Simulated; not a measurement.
# Li9Cd4, r2SCAN: a self-consistent calculation at fixed positions

Program: an electronic-structure code (development build), plane waves with its own PAW datasets. The cell is a known structure type with other elements put in, at an estimated volume. It was generated, and needn't be a real material.

## Input

Lengths are in Å, energies in eV and positions fractional. Keys for the starting density, mixing and convergence are left out.

```yaml
crystal:
  lattice:
    - [0.0, 4.799798, 0.0]
    - [-8.460247, -2.399899, 5.518669]
    - [1.758102, 0.0, 5.518669]
  atoms:
    - { symbol: Li, position: [0.7674, 0.5348, 0.8432] }
    - { symbol: Li, position: [0.2326, 0.4652, 0.1568] }
    - { symbol: Cd, position: [0.8495, 0.699, 0.214] }
    - { symbol: Cd, position: [0.1505, 0.301, 0.786] }
    - { symbol: Li, position: [0.9137, 0.8274, 0.6416] }
    - { symbol: Li, position: [0.0863, 0.1726, 0.3584] }
    - { symbol: Li, position: [0.5436, 0.0872, 0.6738] }
    - { symbol: Li, position: [0.4564, 0.9128, 0.3262] }
    - { symbol: Cd, position: [0.6147, 0.2294, 0.0642] }
    - { symbol: Cd, position: [0.3853, 0.7706, 0.9358] }
    - { symbol: Li, position: [0.692, 0.384, 0.472] }
    - { symbol: Li, position: [0.308, 0.616, 0.528] }
    - { symbol: Li, position: [0.0, 0.0, 0.0] }
kpoints:
  mp_grid: { grid: [4, 2, 3], shift: [0.0, 0.0, 0.5] }
magnetization:
  spin_polarized: false
scf:
  occupations: { method: fermi_dirac }
  lower_state_search: "off"
hamiltonian:
  pseudopotentials: { kind: paw }
  xc: r2scan
basis:
  ecutwfc: 500
```

## Result

- Free energy: -34921.2970 eV per cell, -2686.2536 eV per atom (its zero depends on the PAW datasets)
- Energy extrapolated to zero smearing: -34921.2262 eV per cell
- Valence electrons: 107
- k-points at the start of the run: 14
- Spin: not polarised

Electrons near each atom are the smooth valence density's integral over a sphere (radii in Å: Li 1.40, Cd 1.40). The spheres may overlap, only waves up to 11 Å⁻¹ are summed, and the values aren't ionic charges.

| Atom | Electrons |
|---|---|
| Li 1 | 2.47 |
| Li 2 | 2.47 |
| Cd 3 | 18.73 |
| Cd 4 | 18.73 |
| Li 5 | 2.52 |
| Li 6 | 2.52 |
| Li 7 | 2.47 |
| Li 8 | 2.47 |
| Cd 9 | 18.72 |
| Cd 10 | 18.72 |
| Li 11 | 2.50 |
| Li 12 | 2.50 |
| Li 13 | 2.48 |

Long-wave Fourier components of the smooth valence density, as its integral over the cell times exp(-iG·r), in electrons:

| h k l | d, Å | Re | Im |
|---|---|---|---|
| 0 1 0 | 9.736 | -6.58 | 0.00 |
| 0 0 1 | 5.583 | 35.3 | 0.00 |
| 0 1 1 | 5.519 | 18.0 | 0.00 |
| 0 2 0 | 4.868 | -53.5 | 0.00 |
| 1 0 0 | 4.660 | -4.89 | 0.00 |
| 1 -1 0 | 4.660 | -4.89 | 0.00 |
| 0 1 -1 | 4.367 | -13.5 | 0.00 |
| 0 2 1 | 4.276 | -49.4 | 0.00 |
| 1 1 0 | 3.859 | -11.0 | 0.00 |
| 1 -2 0 | 3.859 | -11.0 | 0.00 |
| 1 0 1 | 3.695 | 12.9 | 0.00 |
| 1 -1 -1 | 3.695 | 12.9 | 0.00 |
| 1 0 -1 | 3.470 | -39.0 | 0.00 |
| 1 -1 1 | 3.470 | -39.0 | 0.00 |

This state isn't known to be the ground state.
